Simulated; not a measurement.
# Bi4O4Cl4, PBE: a self-consistent calculation at fixed positions

Program: an electronic-structure code (development build), plane waves with its own PAW datasets. The cell is strained, with displaced atoms. It was generated, and needn't be a real material.

## Input

Lengths are in Å, energies in eV and positions fractional. Keys for the starting density, mixing and convergence are left out.

```yaml
crystal:
  lattice:
    - [7.767719, 0.033766, 0.034386]
    - [0.016883, 3.906656, 0.016267]
    - [0.032529, 0.030777, 7.294241]
  atoms:
    - { symbol: Bi, position: [0.115913, 0.257076, 0.174107] }
    - { symbol: Bi, position: [0.631513, 0.244902, 0.170698] }
    - { symbol: Bi, position: [0.379081, 0.750139, 0.829462] }
    - { symbol: Bi, position: [0.872166, 0.78226, 0.837103] }
    - { symbol: O, position: [0.11414, 0.760667, 0.986728] }
    - { symbol: O, position: [0.642124, 0.719794, 0.999872] }
    - { symbol: O, position: [0.386956, 0.242045, 0.004474] }
    - { symbol: O, position: [0.879335, 0.256041, 0.002623] }
    - { symbol: Cl, position: [0.126976, 0.232103, 0.646706] }
    - { symbol: Cl, position: [0.621985, 0.242161, 0.639621] }
    - { symbol: Cl, position: [0.376388, 0.73499, 0.332142] }
    - { symbol: Cl, position: [0.865047, 0.760441, 0.35633] }
kpoints:
  mp_grid: { grid: [3, 5, 3], shift: [0.5, 0.5, 0.5] }
magnetization:
  spin_polarized: false
scf:
  occupations: { method: fermi_dirac }
  lower_state_search: "off"
hamiltonian:
  pseudopotentials: { kind: paw }
  xc: pbe
basis:
  ecutwfc: 420
```

## Result

- Free energy: -56178.2947 eV per cell, -4681.5246 eV per atom (its zero depends on the PAW datasets)
- Energy extrapolated to zero smearing: -56178.2947 eV per cell
- Valence electrons: 112
- k-points at the start of the run: 23
- Spin: not polarised

Electrons near each atom are the smooth valence density's integral over a sphere (radii in Å: Bi 1.40, O 0.95, Cl 1.28). The spheres may overlap, only waves up to 11 Å⁻¹ are summed, and the values aren't ionic charges.

| Atom | Electrons |
|---|---|
| Bi 1 | 12.57 |
| Bi 2 | 12.67 |
| Bi 3 | 12.56 |
| Bi 4 | 12.77 |
| O 5 | 5.67 |
| O 6 | 5.71 |
| O 7 | 5.65 |
| O 8 | 5.72 |
| Cl 9 | 6.21 |
| Cl 10 | 6.21 |
| Cl 11 | 6.22 |
| Cl 12 | 6.22 |

Long-wave Fourier components of the smooth valence density, as its integral over the cell times exp(-iG·r), in electrons:

| h k l | d, Å | Re | Im |
|---|---|---|---|
| 1 0 0 | 7.767 | 0.57 | 2.41 |
| 0 0 1 | 7.294 | 33.3 | -0.75 |
| 1 0 1 | 5.341 | 1.64 | 0.95 |
| 1 0 -1 | 5.294 | -0.08 | 1.47 |
| 0 1 0 | 3.906 | 1.93 | -0.27 |
| 2 0 0 | 3.884 | 0.67 | 0.14 |
| 0 0 2 | 3.647 | -5.41 | 0.53 |
| 1 1 0 | 3.502 | 1.72 | 0.59 |
| 1 -1 0 | 3.478 | 2.10 | 1.10 |
| 0 1 1 | 3.456 | -18.2 | 3.23 |
| 2 0 1 | 3.441 | -15.9 | 1.58 |
| 0 1 -1 | 3.432 | 18.0 | -1.37 |
| 2 0 -1 | 3.416 | 17.9 | 0.95 |
| 1 0 2 | 3.312 | 1.15 | 2.66 |

This state isn't known to be the ground state.
